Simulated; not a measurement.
# FSb2Cl6, HSE06: a self-consistent calculation at fixed positions

Program: an electronic-structure code (development build), plane waves with its own PAW datasets. The cell is a known structure type with other elements put in, then strained and with its atoms displaced. It was generated, and needn't be a real material.

## Input

Lengths are in Å, energies in eV and positions fractional. Keys for the starting density, mixing and convergence are left out.

```yaml
crystal:
  lattice:
    - [-0.000726, 4.846545, 4.845792]
    - [4.848143, -0.000242, 4.845307]
    - [4.848886, 4.846804, -0.000985]
  atoms:
    - { symbol: F, position: [0.995033, 0.992585, 0.967231] }
    - { symbol: Sb, position: [0.224409, 0.307544, 0.252178] }
    - { symbol: Sb, position: [0.828811, 0.712836, 0.692376] }
    - { symbol: Cl, position: [0.770267, 0.276281, 0.240512] }
    - { symbol: Cl, position: [0.237531, 0.785418, 0.25184] }
    - { symbol: Cl, position: [0.239937, 0.779514, 0.713245] }
    - { symbol: Cl, position: [0.757902, 0.198758, 0.796278] }
    - { symbol: Cl, position: [0.259667, 0.312453, 0.726827] }
    - { symbol: Cl, position: [0.728433, 0.745678, 0.255751] }
kpoints:
  mp_grid: { grid: [2, 2, 2], shift: [0, 0, 0] }
magnetization:
  spin_polarized: false
scf:
  occupations: { method: fermi_dirac }
hamiltonian:
  pseudopotentials: { kind: paw }
  xc: hse06
basis:
  ecutwfc: 420
```

## Result

The hybrid ran on the mesh above. Its free energy and density were then corrected to a 3×3×3 mesh, by adding the change that a PBE run showed between the two meshes.

- Free energy: -20259.7143 eV per cell, -2251.0794 eV per atom (its zero depends on the PAW datasets)
- Valence electrons: 79
- k-points at the start of the run: 8
- Spin: not polarised

Electrons near each atom are the smooth valence density's integral over a sphere (radii in Å: F 0.96, Sb 1.40, Cl 1.28). The spheres may overlap, only waves up to 11 Å⁻¹ are summed, and the values aren't ionic charges.

| Atom | Electrons |
|---|---|
| F 1 | 6.55 |
| Sb 2 | 12.37 |
| Sb 3 | 12.37 |
| Cl 4 | 6.10 |
| Cl 5 | 6.05 |
| Cl 6 | 6.09 |
| Cl 7 | 5.98 |
| Cl 8 | 6.07 |
| Cl 9 | 6.08 |

Long-wave Fourier components of the smooth valence density, as its integral over the cell times exp(-iG·r), in electrons:

| h k l | d, Å | Re | Im |
|---|---|---|---|
| 0 0 1 | 5.598 | 1.38 | -0.16 |
| 1 0 0 | 5.598 | 15.0 | -1.29 |
| 0 1 0 | 5.597 | 0.16 | 1.42 |
| 1 1 1 | 5.596 | 4.77 | 1.90 |
| 0 1 1 | 4.849 | -3.43 | -2.84 |
| 1 0 1 | 4.847 | -5.18 | 4.94 |
| 1 1 0 | 4.846 | -4.96 | 5.61 |
| 1 0 -1 | 3.428 | 12.9 | -3.62 |
| 1 1 2 | 3.428 | 15.2 | 5.69 |
| 1 -1 0 | 3.428 | 13.4 | -0.80 |
| 1 2 1 | 3.427 | 14.8 | 3.38 |
| 0 1 -1 | 3.427 | 17.0 | -7.66 |
| 2 1 1 | 3.427 | 15.8 | -2.26 |
| 0 1 2 | 2.924 | 16.1 | 5.15 |

This state isn't known to be the ground state.
